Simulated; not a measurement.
# NdAg2, r2SCAN: a self-consistent calculation at fixed positions

Program: an electronic-structure code (development build), plane waves with its own PAW datasets. The cell is a known structure type with other elements put in, then strained and with its atoms displaced. It was generated, and needn't be a real material.

## Input

Lengths are in Å, energies in eV and positions fractional. Keys for the starting density, mixing and convergence are left out.

```yaml
crystal:
  lattice:
    - [2.574319, 4.349718, 0.007935]
    - [-2.384933, 4.240376, 0.040658]
    - [-0.02269, 0.019454, 3.297193]
  atoms:
    - { symbol: Nd, position: [0.006278, 0.027811, 0.047083] }
    - { symbol: Ag, position: [0.28735, 0.320646, 0.563227] }
    - { symbol: Ag, position: [0.643478, 0.726794, 0.496461] }
kpoints:
  mp_grid: { grid: [4, 4, 6], shift: [0.5, 0.5, 0.5] }
magnetization:
  spin_polarized: false
scf:
  occupations: { method: gaussian, width: 0.0205 }
  lower_state_search: standard
hamiltonian:
  pseudopotentials: { kind: paw }
  xc: r2scan
basis:
  ecutwfc: 500
```

## Result

- Free energy: -22550.2858 eV per cell, -7516.7619 eV per atom (its zero depends on the PAW datasets)
- Energy extrapolated to zero smearing: -22550.2821 eV per cell
- Valence electrons: 52
- k-points at the start of the run: 48
- Spin: not polarised

Electrons near each atom are the smooth valence density's integral over a sphere (radii in Å: Nd 1.40, Ag 1.40). The spheres may overlap, only waves up to 11 Å⁻¹ are summed, and the values aren't ionic charges.

| Atom | Electrons |
|---|---|
| Nd 1 | 11.54 |
| Ag 2 | 18.18 |
| Ag 3 | 18.15 |

Long-wave Fourier components of the smooth valence density, as its integral over the cell times exp(-iG·r), in electrons:

| h k l | d, Å | Re | Im |
|---|---|---|---|
| 1 0 0 | 4.376 | -3.87 | -3.30 |
| 1 1 0 | 4.292 | -13.6 | -3.53 |
| 0 1 0 | 4.212 | 0.19 | -0.26 |
| 0 0 1 | 3.297 | -19.0 | 2.80 |
| 1 0 -1 | 2.641 | 10.3 | 3.55 |
| 1 1 1 | 2.630 | 17.7 | -4.20 |
| 1 0 1 | 2.625 | 19.0 | -1.36 |
| 0 1 1 | 2.619 | 15.1 | -6.07 |
| 1 1 -1 | 2.599 | 24.0 | 5.34 |
| 0 1 -1 | 2.574 | 7.12 | 0.71 |
| 2 1 0 | 2.527 | 24.4 | 4.47 |
| 1 -1 0 | 2.478 | 24.7 | 8.25 |
| 1 2 0 | 2.432 | 22.5 | -3.25 |
| 2 0 0 | 2.188 | -6.54 | -5.21 |

This state isn't known to be the ground state.
